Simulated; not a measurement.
# Ti2Al2O2C2, a composed functional +U: a self-consistent calculation at fixed positions

Program: an electronic-structure code (development build), plane waves with its own PAW datasets. The cell is a known structure type with other elements put in, then strained and with its atoms displaced. It was generated, and needn't be a real material.

## Input

Lengths are in Å, energies in eV and positions fractional. Keys for the starting density, mixing and convergence are left out.

```yaml
crystal:
  lattice:
    - [1.514661, 2.620138, 0.025288]
    - [-1.520233, 2.623355, 0.00153]
    - [0.075018, -1.70015, 9.247437]
  atoms:
    - { symbol: Ti, position: [0.033026, 0.993039, 0.009715] }
    - { symbol: Ti, position: [0.520679, 0.451058, 0.50561] }
    - { symbol: Al, position: [0.753978, 0.695587, 0.223761] }
    - { symbol: Al, position: [0.307405, 0.288462, 0.778943] }
    - { symbol: O, position: [0.19032, 0.16031, 0.615231] }
    - { symbol: O, position: [0.807757, 0.754375, 0.412372] }
    - { symbol: C, position: [0.704874, 0.593226, 0.866989] }
    - { symbol: C, position: [0.412438, 0.39312, 0.134036] }
kpoints:
  mp_grid: { grid: [7, 7, 2], shift: [0.0, 0.0, 0.5] }
magnetization:
  spin_polarized: false
scf:
  occupations: { method: fermi_dirac }
  lower_state_search: "off"
hamiltonian:
  pseudopotentials: { kind: paw }
  xc: { exchange: r2scan, correlation: pbe }
  hubbard:
    projectors: all-electron-ortho-atomic
    sites: [{ species: Ti, l: d, u_eff: 6.13 }]
basis:
  ecutwfc: 500
```

## Result

- Free energy: -7724.9698 eV per cell, -965.6212 eV per atom (its zero depends on the PAW datasets)
- Energy extrapolated to zero smearing: -7724.9389 eV per cell
- Valence electrons: 50
- k-points at the start of the run: 49
- Spin: not polarised

Electrons near each atom are the smooth valence density's integral over a sphere (radii in Å: Ti 1.40, Al 1.40, O 0.95, C 1.06). The spheres may overlap, only waves up to 11 Å⁻¹ are summed, and the values aren't ionic charges.

| Atom | Electrons |
|---|---|
| Ti 1 | 11.69 |
| Ti 2 | 12.06 |
| Al 3 | 3.94 |
| Al 4 | 4.67 |
| O 5 | 6.10 |
| O 6 | 6.06 |
| C 7 | 4.30 |
| C 8 | 4.40 |

Eigenvalues of the Hubbard occupation matrices (for one spin):

- Ti 1 3d: 0.16 0.18 0.21 0.34 0.37
- Ti 2 3d: 0.06 0.07 0.17 0.17 0.78

Long-wave Fourier components of the smooth valence density, as its integral over the cell times exp(-iG·r), in electrons:

| h k l | d, Å | Re | Im |
|---|---|---|---|
| 0 0 1 | 9.255 | -3.34 | 0.53 |
| 0 0 2 | 4.628 | 18.2 | -2.28 |
| 0 0 3 | 3.085 | -2.08 | -1.32 |
| 1 0 0 | 2.617 | -0.02 | 0.54 |
| 0 1 0 | 2.615 | -1.49 | -1.32 |
| 1 1 -1 | 2.607 | -1.05 | -0.21 |
| 0 1 -1 | 2.587 | 5.32 | 0.51 |
| 1 1 0 | 2.581 | 6.20 | -1.66 |
| 1 0 -1 | 2.570 | 6.15 | -2.42 |
| 1 0 1 | 2.470 | 10.7 | -1.32 |
| 0 1 1 | 2.452 | 11.0 | 1.97 |
| 1 1 -2 | 2.444 | 11.1 | 3.75 |
| 0 1 -2 | 2.384 | 9.75 | 2.20 |
| 1 1 1 | 2.380 | 9.99 | -1.72 |

This state isn't known to be the ground state.
